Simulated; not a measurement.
# S12Pd2Ta4, PBE: a self-consistent calculation at fixed positions

Program: an electronic-structure code (development build), plane waves with its own PAW datasets. The cell is a slab in vacuum. It was generated, and needn't be a real material.

## Input

Lengths are in Å, energies in eV and positions fractional. Keys for the starting density, mixing and convergence are left out.

```yaml
crystal:
  lattice:
    - [6.271339, 0.0, 0.0]
    - [-1.960598, 9.335289, 0.0]
    - [0.0, 0.0, 14.420507]
  atoms:
    - { symbol: S, position: [0.704004, 0.768119, 0.107003] }
    - { symbol: S, position: [0.602844, 0.844039, 0.330136] }
    - { symbol: S, position: [0.166243, 0.269978, 0.10773] }
    - { symbol: S, position: [0.055037, 0.304668, 0.32452] }
    - { symbol: Pd, position: [0.926997, 0.017055, 0.105912] }
    - { symbol: Pd, position: [0.817454, 0.065471, 0.331471] }
    - { symbol: S, position: [0.65295, 0.132627, 0.067872] }
    - { symbol: S, position: [0.52678, 0.169897, 0.274562] }
    - { symbol: S, position: [0.228644, 0.909311, 0.164077] }
    - { symbol: S, position: [0.101372, 0.940719, 0.37759] }
    - { symbol: Ta, position: [0.819866, 0.325622, 0.175066] }
    - { symbol: Ta, position: [0.719099, 0.383997, 0.396127] }
    - { symbol: Ta, position: [0.036642, 0.705256, 0.044075] }
    - { symbol: Ta, position: [0.919906, 0.743662, 0.261296] }
    - { symbol: S, position: [0.10582, 0.595852, 0.181846] }
    - { symbol: S, position: [0.97569, 0.633742, 0.405226] }
    - { symbol: S, position: [0.754129, 0.475604, 0.036622] }
    - { symbol: S, position: [0.639478, 0.510459, 0.260333] }
kpoints:
  mp_grid: { grid: [3, 2, 1], shift: [0.5, 0.5, 0.0] }
magnetization:
  spin_polarized: false
scf:
  occupations: { method: fermi_dirac }
  lower_state_search: "off"
hamiltonian:
  pseudopotentials: { kind: paw }
  xc: pbe
basis:
  ecutwfc: 420
```

## Result

- Free energy: -64501.9536 eV per cell, -3583.4419 eV per atom (its zero depends on the PAW datasets)
- Energy extrapolated to zero smearing: -64501.7724 eV per cell
- Valence electrons: 160
- k-points at the start of the run: 3
- Spin: not polarised

Electrons near each atom are the smooth valence density's integral over a sphere (radii in Å: S 1.32, Pd 1.40, Ta 1.40). The spheres may overlap, only waves up to 11 Å⁻¹ are summed, and the values aren't ionic charges.

| Atom | Electrons |
|---|---|
| S 1 | 5.27 |
| S 2 | 5.26 |
| S 3 | 5.13 |
| S 4 | 5.23 |
| Pd 5 | 17.25 |
| Pd 6 | 17.38 |
| S 7 | 5.28 |
| S 8 | 5.24 |
| S 9 | 5.19 |
| S 10 | 5.14 |
| Ta 11 | 11.02 |
| Ta 12 | 10.90 |
| Ta 13 | 11.05 |
| Ta 14 | 11.23 |
| S 15 | 5.54 |
| S 16 | 5.29 |
| S 17 | 5.24 |
| S 18 | 5.41 |

Long-wave Fourier components of the smooth valence density, as its integral over the cell times exp(-iG·r), in electrons:

| h k l | d, Å | Re | Im |
|---|---|---|---|
| 0 0 1 | 14.421 | 21.8 | -111 |
| 0 1 0 | 9.335 | 13.0 | -1.73 |
| 0 1 1 | 7.837 | 0.04 | -5.28 |
| 0 1 -1 | 7.837 | 8.07 | 19.3 |
| 0 0 2 | 7.210 | -19.4 | -8.57 |
| 1 0 0 | 6.137 | 47.7 | 49.8 |
| 0 1 2 | 5.706 | -0.59 | 0.99 |
| 0 1 -2 | 5.706 | -9.98 | 7.75 |
| 1 -1 0 | 5.694 | -6.04 | -12.2 |
| 1 0 1 | 5.647 | 50.4 | -33.0 |
| 1 0 -1 | 5.647 | -21.0 | 28.4 |
| 1 -1 1 | 5.296 | 0.22 | 0.83 |
| 1 -1 -1 | 5.296 | 6.71 | -4.94 |
| 0 0 3 | 4.807 | 19.2 | -30.5 |

This state isn't known to be the ground state.
